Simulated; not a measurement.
# La2Pd2K2O6, r2SCAN: a self-consistent calculation at fixed positions

Program: an electronic-structure code (development build), plane waves with its own PAW datasets. The cell is a slab in vacuum. It was generated, and needn't be a real material.

## Input

Lengths are in Å, energies in eV and positions fractional. Keys for the starting density, mixing and convergence are left out.

```yaml
crystal:
  lattice:
    - [3.992259, 0.0, 0.0]
    - [0.137853, -7.521688, 0.0]
    - [0.0, 0.0, 17.610803]
  atoms:
    - { symbol: La, position: [0.801481, 0.131346, 0.298355] }
    - { symbol: La, position: [0.794478, 0.139842, 0.049977] }
    - { symbol: Pd, position: [0.256242, 0.372222, 0.180054] }
    - { symbol: Pd, position: [0.213548, 0.899404, 0.182689] }
    - { symbol: K, position: [0.717751, 0.592239, 0.085589] }
    - { symbol: K, position: [0.719323, 0.630595, 0.288313] }
    - { symbol: O, position: [0.213296, 0.875476, 0.071687] }
    - { symbol: O, position: [0.254214, 0.355733, 0.311353] }
    - { symbol: O, position: [0.682225, 0.926688, 0.191584] }
    - { symbol: O, position: [0.746115, 0.293256, 0.177232] }
    - { symbol: O, position: [0.257709, 0.92892, 0.296477] }
    - { symbol: O, position: [0.234699, 0.333936, 0.059613] }
kpoints:
  mp_grid: { grid: [5, 3, 1], shift: [0.0, 0.0, 0.0] }
magnetization:
  spin_polarized: false
scf:
  occupations: { method: fermi_dirac, width: 0.147 }
  lower_state_search: "off"
hamiltonian:
  pseudopotentials: { kind: paw }
  xc: r2scan
basis:
  ecutwfc: 500
```

## Result

- Free energy: -33003.0504 eV per cell, -2750.2542 eV per atom (its zero depends on the PAW datasets)
- Energy extrapolated to zero smearing: -33002.9820 eV per cell
- Valence electrons: 112
- k-points at the start of the run: 8
- Spin: not polarised

Electrons near each atom are the smooth valence density's integral over a sphere (radii in Å: La 1.40, Pd 1.40, K 1.40, O 0.95). The spheres may overlap, only waves up to 11 Å⁻¹ are summed, and the values aren't ionic charges.

| Atom | Electrons |
|---|---|
| La 1 | 8.18 |
| La 2 | 8.12 |
| Pd 3 | 17.30 |
| Pd 4 | 17.74 |
| K 5 | 7.88 |
| K 6 | 7.85 |
| O 7 | 5.59 |
| O 8 | 5.53 |
| O 9 | 5.70 |
| O 10 | 5.66 |
| O 11 | 5.65 |
| O 12 | 5.63 |

Long-wave Fourier components of the smooth valence density, as its integral over the cell times exp(-iG·r), in electrons:

| h k l | d, Å | Re | Im |
|---|---|---|---|
| 0 0 1 | 17.611 | 38.9 | -85.9 |
| 0 0 2 | 8.805 | -34.9 | -39.4 |
| 0 1 0 | 7.522 | 8.02 | -11.4 |
| 0 1 1 | 6.917 | -5.03 | -11.1 |
| 0 1 -1 | 6.917 | 8.56 | 1.92 |
| 0 0 3 | 5.870 | -11.9 | 4.05 |
| 0 1 2 | 5.719 | -6.59 | -1.34 |
| 0 1 -2 | 5.719 | -2.48 | 0.75 |
| 0 1 3 | 4.628 | -2.06 | 2.61 |
| 0 1 -3 | 4.628 | 0.86 | -7.18 |
| 0 0 4 | 4.403 | 0.71 | -5.77 |
| 1 0 0 | 3.992 | 2.71 | -15.2 |
| 1 0 1 | 3.893 | -11.6 | -7.03 |
| 1 0 -1 | 3.893 | 15.8 | -4.93 |

This state isn't known to be the ground state.
